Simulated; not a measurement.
# VK3O8C, a composed functional: a self-consistent calculation at fixed positions

Program: an electronic-structure code (development build), plane waves with its own PAW datasets. The cell is disordered. It was generated, and needn't be a real material.

## Input

Lengths are in Å, energies in eV and positions fractional. Keys for the starting density, mixing and convergence are left out.

```yaml
crystal:
  lattice:
    - [6.55668, 0.059486, -1.453845]
    - [0.890574, 6.095417, -0.739897]
    - [0.499876, -1.262572, 5.603218]
  atoms:
    - { symbol: V, position: [0.819003, 0.675497, 0.911993] }
    - { symbol: K, position: [0.631013, 0.178475, 0.722308] }
    - { symbol: K, position: [0.372393, 0.88454, 0.120877] }
    - { symbol: K, position: [0.103987, 0.715235, 0.516848] }
    - { symbol: O, position: [0.687453, 0.137612, 0.240927] }
    - { symbol: O, position: [0.944111, 0.106548, 0.395967] }
    - { symbol: O, position: [0.041143, 0.310495, 0.790742] }
    - { symbol: O, position: [0.51939, 0.744583, 0.589846] }
    - { symbol: O, position: [0.218537, 0.261665, 0.482052] }
    - { symbol: O, position: [0.285677, 0.320283, 0.981256] }
    - { symbol: O, position: [0.473836, 0.408555, 0.244996] }
    - { symbol: O, position: [0.696985, 0.502072, 0.17173] }
    - { symbol: C, position: [0.816025, 0.416748, 0.45382] }
kpoints:
  mp_grid: { grid: [3, 3, 4], shift: [0.5, 0.0, 0.5] }
magnetization:
  spin_polarized: false
scf:
  occupations: { method: fermi_dirac, width: 0.0631 }
  lower_state_search: "off"
hamiltonian:
  pseudopotentials: { kind: paw }
  xc:
    exchange: { pbe: { weight: 1.0, kappa: 0.747, mu: 0.2518 } }
    correlation: lyp
basis:
  ecutwfc: 420
```

## Result

- Free energy: -12348.0173 eV per cell, -949.8475 eV per atom (its zero depends on the PAW datasets)
- Energy extrapolated to zero smearing: -12347.8967 eV per cell
- Valence electrons: 92
- k-points at the start of the run: 18
- Spin: not polarised

Electrons near each atom are the smooth valence density's integral over a sphere (radii in Å: V 1.40, K 1.40, O 0.95, C 1.06). The spheres may overlap, only waves up to 11 Å⁻¹ are summed, and the values aren't ionic charges.

| Atom | Electrons |
|---|---|
| V 1 | 11.45 |
| K 2 | 7.87 |
| K 3 | 7.83 |
| K 4 | 7.84 |
| O 5 | 5.34 |
| O 6 | 5.32 |
| O 7 | 5.26 |
| O 8 | 5.33 |
| O 9 | 5.25 |
| O 10 | 5.26 |
| O 11 | 5.22 |
| O 12 | 5.37 |
| C 13 | 3.04 |

Long-wave Fourier components of the smooth valence density, as its integral over the cell times exp(-iG·r), in electrons:

| h k l | d, Å | Re | Im |
|---|---|---|---|
| 1 0 0 | 6.593 | -3.08 | 8.70 |
| 0 1 0 | 5.821 | -8.04 | -7.24 |
| 0 0 1 | 5.449 | -1.80 | -2.97 |
| 0 1 -1 | 4.764 | -1.00 | 5.61 |
| 1 1 0 | 4.709 | -5.32 | -3.36 |
| 1 0 -1 | 4.369 | -5.22 | -3.08 |
| 1 1 -1 | 4.251 | -11.6 | 13.4 |
| 1 -1 0 | 4.085 | 0.90 | -3.77 |
| 1 0 1 | 4.049 | -7.48 | 13.4 |
| 1 -1 1 | 3.563 | 1.88 | -10.9 |
| 0 1 1 | 3.485 | -8.45 | 1.69 |
| 2 0 0 | 3.297 | -5.39 | -1.67 |
| 1 1 1 | 3.128 | -13.4 | -16.0 |
| 2 1 0 | 3.062 | -4.48 | 4.08 |

This state isn't known to be the ground state.
